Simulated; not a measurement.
# CuCd2P2O8, PBE: a self-consistent calculation at fixed positions

Program: an electronic-structure code (development build), plane waves with its own PAW datasets. The cell is strained, with displaced atoms. It was generated, and needn't be a real material.

## Input

Lengths are in Å, energies in eV and positions fractional. Keys for the starting density, mixing and convergence are left out.

```yaml
crystal:
  lattice:
    - [4.943008, -0.004471, -0.004431]
    - [1.968384, 5.439504, 0.04294]
    - [0.435601, 1.906313, 6.634989]
  atoms:
    - { symbol: Cu, position: [0.984578, 0.999269, 0.993456] }
    - { symbol: Cd, position: [0.255395, 0.267247, 0.319071] }
    - { symbol: Cd, position: [0.697175, 0.714493, 0.686322] }
    - { symbol: P, position: [0.376021, 0.336107, 0.77614] }
    - { symbol: P, position: [0.640932, 0.689419, 0.212268] }
    - { symbol: O, position: [0.786464, 0.391432, 0.325544] }
    - { symbol: O, position: [0.191363, 0.606182, 0.692999] }
    - { symbol: O, position: [0.30655, 0.698885, 0.158891] }
    - { symbol: O, position: [0.681226, 0.304197, 0.852253] }
    - { symbol: O, position: [0.227105, 0.218167, 0.987321] }
    - { symbol: O, position: [0.779782, 0.778584, 0.998474] }
    - { symbol: O, position: [0.385224, 0.106527, 0.672998] }
    - { symbol: O, position: [0.630918, 0.851846, 0.349278] }
kpoints:
  mp_grid: { grid: [4, 4, 3], shift: [0.5, 0.5, 0.5] }
magnetization:
  spin_polarized: false
scf:
  occupations: { method: fermi_dirac }
  lower_state_search: "off"
hamiltonian:
  pseudopotentials: { kind: paw }
  xc: pbe
basis:
  ecutwfc: 420
```

## Result

- Free energy: -29185.5941 eV per cell, -2245.0457 eV per atom (its zero depends on the PAW datasets)
- Energy extrapolated to zero smearing: -29185.5286 eV per cell
- Valence electrons: 117
- k-points at the start of the run: 24
- Spin: not polarised

Electrons near each atom are the smooth valence density's integral over a sphere (radii in Å: Cu 1.40, Cd 1.40, P 1.39, O 0.95). The spheres may overlap, only waves up to 11 Å⁻¹ are summed, and the values aren't ionic charges.

| Atom | Electrons |
|---|---|
| Cu 1 | 18.93 |
| Cd 2 | 18.49 |
| Cd 3 | 18.56 |
| P 4 | 8.84 |
| P 5 | 8.62 |
| O 6 | 5.78 |
| O 7 | 5.90 |
| O 8 | 5.71 |
| O 9 | 5.86 |
| O 10 | 5.76 |
| O 11 | 5.83 |
| O 12 | 5.73 |
| O 13 | 5.90 |

Long-wave Fourier components of the smooth valence density, as the integral over the cell of the density times exp(-iG·r), in electrons:

| h k l | d, Å | Re | Im |
|---|---|---|---|
| 0 0 1 | 6.620 | 12.0 | 1.95 |
| 0 1 0 | 5.217 | 6.00 | 0.94 |
| 0 1 1 | 4.816 | 2.36 | -0.39 |
| 1 0 0 | 4.646 | -0.19 | 1.27 |
| 1 1 0 | 4.252 | -21.1 | -4.40 |
| 1 1 1 | 3.945 | 22.8 | 6.24 |
| 1 0 -1 | 3.876 | 35.8 | 5.10 |
| 1 0 1 | 3.734 | 2.91 | -2.32 |
| 0 1 -1 | 3.627 | 31.5 | 0.37 |
| 0 0 2 | 3.310 | -11.9 | 4.09 |
| 1 1 -1 | 3.297 | 28.4 | 3.39 |
| 0 1 2 | 3.242 | 53.1 | 0.36 |
| 1 -1 0 | 3.004 | 38.7 | 2.83 |
| 1 -1 -1 | 2.954 | 4.02 | -0.03 |

This state isn't known to be the ground state.
